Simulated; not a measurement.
# KAuF6, r2SCAN: a self-consistent calculation at fixed positions

Program: an electronic-structure code (development build), plane waves with its own PAW datasets. The cell matches entry 1510146 of the Crystallography Open Database, at 1.010 times its volume per atom.

## Input

Lengths are in Å, energies in eV and positions fractional. Keys for the starting density, mixing and convergence are left out.

```yaml
crystal:
  lattice:
    - [3.76072677, 2.17125781, 2.44660963]
    - [-3.76072677, 2.17125781, 2.44660963]
    - [0.0, -4.34251561, 2.44660963]
  atoms:
    - { symbol: K, position: [0.5, 0.5001, 0.5] }
    - { symbol: Au, position: [0.0, 0.0, 0.0] }
    - { symbol: F, position: [0.2787, 0.2787, 0.9493] }
    - { symbol: F, position: [0.9493, 0.2787, 0.2787] }
    - { symbol: F, position: [0.2787, 0.9493, 0.2787] }
    - { symbol: F, position: [0.0507, 0.7213, 0.7213] }
    - { symbol: F, position: [0.7213, 0.7213, 0.0507] }
    - { symbol: F, position: [0.7213, 0.0507, 0.7213] }
kpoints:
  mp_grid: { grid: [4, 4, 4], shift: [0.5, 0.5, 0.5] }
magnetization:
  spin_polarized: false
scf:
  occupations: { method: fermi_dirac }
  lower_state_search: "off"
hamiltonian:
  pseudopotentials: { kind: paw }
  xc: r2scan
basis:
  ecutwfc: 500
```

## Result

- Free energy: -19560.4563 eV per cell, -2445.0570 eV per atom (its zero depends on the PAW datasets)
- Energy extrapolated to zero smearing: -19560.4563 eV per cell
- Valence electrons: 70
- k-points at the start of the run: 20
- Spin: not polarised

Electrons near each atom are the smooth valence density's integral over a sphere (radii in Å: K 1.40, Au 1.40, F 0.96). The spheres may overlap, only waves up to 11 Å⁻¹ are summed, and the values aren't ionic charges.

| Atom | Electrons |
|---|---|
| K 1 | 7.80 |
| Au 2 | 18.87 |
| F 3 | 6.71 |
| F 4 | 6.71 |
| F 5 | 6.71 |
| F 6 | 6.71 |
| F 7 | 6.71 |
| F 8 | 6.71 |

Long-wave Fourier components of the smooth valence density, as the integral over the cell of the density times exp(-iG·r), in electrons:

| h k l | d, Å | Re | Im |
|---|---|---|---|
| 1 0 0 | 4.872 | 15.8 | 0.00 |
| 0 0 1 | 4.872 | 15.8 | 0.00 |
| 0 1 0 | 4.872 | 15.8 | 0.00 |
| 1 0 -1 | 3.761 | 19.7 | 0.00 |
| 0 1 -1 | 3.761 | 19.7 | 0.00 |
| 1 -1 0 | 3.761 | 19.7 | 0.00 |
| 1 1 0 | 3.197 | 9.79 | 0.00 |
| 0 1 1 | 3.197 | 9.79 | 0.00 |
| 1 0 1 | 3.197 | 9.79 | 0.00 |
| 1 1 -1 | 2.977 | 18.3 | 0.00 |
| 1 -1 -1 | 2.977 | 18.3 | 0.00 |
| 1 -1 1 | 2.977 | 18.3 | 0.00 |
| 1 1 1 | 2.447 | -23.5 | 0.00 |
| 2 0 0 | 2.436 | 2.98 | 0.00 |

This state isn't known to be the ground state.
